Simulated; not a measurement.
# Mn3ZnN, a composed functional: a self-consistent calculation at fixed positions

Program: an electronic-structure code (development build), plane waves with its own PAW datasets. The cell is strained, with displaced atoms. It was generated, and needn't be a real material.

## Input

Lengths are in Å, energies in eV and positions fractional. Keys for the starting density, mixing and convergence are left out.

```yaml
crystal:
  lattice:
    - [3.901897, -0.010258, 0.039702]
    - [-0.010258, 4.010794, 0.024975]
    - [0.039702, 0.024975, 3.902536]
  atoms:
    - { symbol: Mn, position: [0.979539, 0.515861, 0.465661], spin: 4.5 }
    - { symbol: Mn, position: [0.50946, 0.022807, 0.505611], spin: 4.5 }
    - { symbol: Mn, position: [0.499921, 0.520246, 0.985237], spin: 4.5 }
    - { symbol: Zn, position: [0.042079, 0.026183, 0.973787] }
    - { symbol: "N", position: [0.510355, 0.534851, 0.550893] }
kpoints:
  mp_grid: { grid: [5, 5, 5], shift: [0, 0, 0] }
magnetization:
  spin_polarized: true
scf:
  occupations: { method: gaussian, width: 0.0532 }
hamiltonian:
  pseudopotentials: { kind: paw }
  xc:
    exchange: pbe
    correlation: pbe
    exx: { coeff: 0.456, omega: 0.292 }
basis:
  ecutwfc: 420
```

## Result

- Free energy: -15396.4860 eV per cell, -3079.2972 eV per atom (its zero depends on the PAW datasets)
- Energy extrapolated to zero smearing: -15396.4856 eV per cell
- Valence electrons: 62
- k-points at the start of the run: 63
- Spin: collinear
- Total spin moment of the cell: about 3.5 μB

Electrons near each atom are the smooth valence density's integral over a sphere (radii in Å: Mn 1.40, Zn 1.40, N 1.02). The spheres may overlap, only waves up to 11 Å⁻¹ are summed, and the values aren't ionic charges. The spin moments are the program's own, from other spheres that don't overlap.

| Atom | Electrons | Spin moment, μB |
|---|---|---|
| Mn 1 | 14.76 | -3.56 |
| Mn 2 | 14.65 | 3.68 |
| Mn 3 | 15.14 | 3.15 |
| Zn 4 | 11.49 | -0.10 |
| N 5 | 5.39 | -0.08 |

Long-wave Fourier components of the smooth valence density, as its integral over the cell times exp(-iG·r), in electrons:

| h k l | d, Å | Re | Im |
|---|---|---|---|
| 0 1 0 | 4.011 | -6.28 | 0.28 |
| 0 0 1 | 3.902 | -5.88 | 1.84 |
| 1 0 0 | 3.901 | -6.57 | -0.03 |
| 0 1 1 | 2.814 | 1.10 | 1.55 |
| 1 -1 0 | 2.804 | 1.63 | -2.13 |
| 1 1 0 | 2.789 | 0.74 | -3.87 |
| 1 0 1 | 2.787 | 1.77 | -7.30 |
| 0 1 -1 | 2.779 | 0.82 | -2.12 |
| 1 0 -1 | 2.731 | 0.68 | -0.99 |
| 1 1 1 | 2.295 | 29.8 | -0.56 |
| 1 -1 1 | 2.283 | 28.9 | 6.83 |
| 1 -1 -1 | 2.271 | 29.8 | -1.65 |
| 1 1 -1 | 2.244 | 27.9 | -8.79 |
| 0 2 0 | 2.005 | 30.1 | -8.56 |

This state isn't known to be the ground state.
